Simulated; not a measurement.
# Ru2Zn5Hg, PBE: a self-consistent calculation at fixed positions

Program: an electronic-structure code (development build), plane waves with its own PAW datasets. The cell is a crystal's, with a point defect. It was generated, and needn't be a real material.

## Input

Lengths are in Å, energies in eV and positions fractional. Keys for the starting density, mixing and convergence are left out.

```yaml
crystal:
  lattice:
    - [-0.034624, 4.035663, 0.004406]
    - [3.933529, -0.034624, -0.027959]
    - [2.007133, 1.991429, -8.021453]
  atoms:
    - { symbol: Ru, position: [0.119654, 0.112663, 0.760707] }
    - { symbol: Ru, position: [0.866356, 0.881988, 0.243004] }
    - { symbol: Zn, position: [0.49243, 0.008815, 0.972205] }
    - { symbol: Zn, position: [0.969505, 0.533806, 0.992297] }
    - { symbol: Hg, position: [0.757965, 0.276442, 0.506307] }
    - { symbol: Zn, position: [0.262192, 0.760229, 0.517479] }
    - { symbol: Zn, position: [0.590515, 0.609012, 0.745621] }
    - { symbol: Zn, position: [0.380534, 0.389456, 0.246688] }
kpoints:
  mp_grid: { grid: [5, 5, 3], shift: [0.0, 0.5, 0.0] }
magnetization:
  spin_polarized: false
scf:
  occupations: { method: fermi_dirac }
  lower_state_search: "off"
hamiltonian:
  pseudopotentials: { kind: paw }
  xc: pbe
basis:
  ecutwfc: 420
```

## Result

- Free energy: -42165.3535 eV per cell, -5270.6692 eV per atom (its zero depends on the PAW datasets)
- Energy extrapolated to zero smearing: -42165.2824 eV per cell
- Valence electrons: 112
- k-points at the start of the run: 38
- Spin: not polarised

Electrons near each atom are the smooth valence density's integral over a sphere (radii in Å: Ru 1.40, Zn 1.40, Hg 1.40). The spheres may overlap, only waves up to 11 Å⁻¹ are summed, and the values aren't ionic charges.

| Atom | Electrons |
|---|---|
| Ru 1 | 15.07 |
| Ru 2 | 14.83 |
| Zn 3 | 11.32 |
| Zn 4 | 11.28 |
| Hg 5 | 18.74 |
| Zn 6 | 11.30 |
| Zn 7 | 11.38 |
| Zn 8 | 11.17 |

Long-wave Fourier components of the smooth valence density, as its integral over the cell times exp(-iG·r), in electrons:

| h k l | d, Å | Re | Im |
|---|---|---|---|
| 0 0 1 | 8.009 | -5.82 | 4.45 |
| 0 0 2 | 4.005 | 0.11 | 0.57 |
| 1 0 0 | 3.915 | 1.34 | 6.10 |
| 1 0 1 | 3.911 | 6.62 | -6.08 |
| 0 1 1 | 3.832 | 5.88 | 7.56 |
| 0 1 0 | 3.807 | 1.22 | -3.39 |
| 1 0 -1 | 3.222 | -3.57 | -2.17 |
| 1 0 2 | 3.216 | 0.60 | 5.53 |
| 0 1 2 | 3.188 | -1.24 | 0.00 |
| 0 1 -1 | 3.145 | 0.65 | 3.88 |
| 1 -1 0 | 2.841 | -1.11 | -3.46 |
| 1 1 1 | 2.792 | -1.64 | 6.20 |
| 1 -1 -1 | 2.688 | 3.84 | 0.33 |
| 0 0 3 | 2.670 | -6.73 | 9.08 |

This state isn't known to be the ground state.
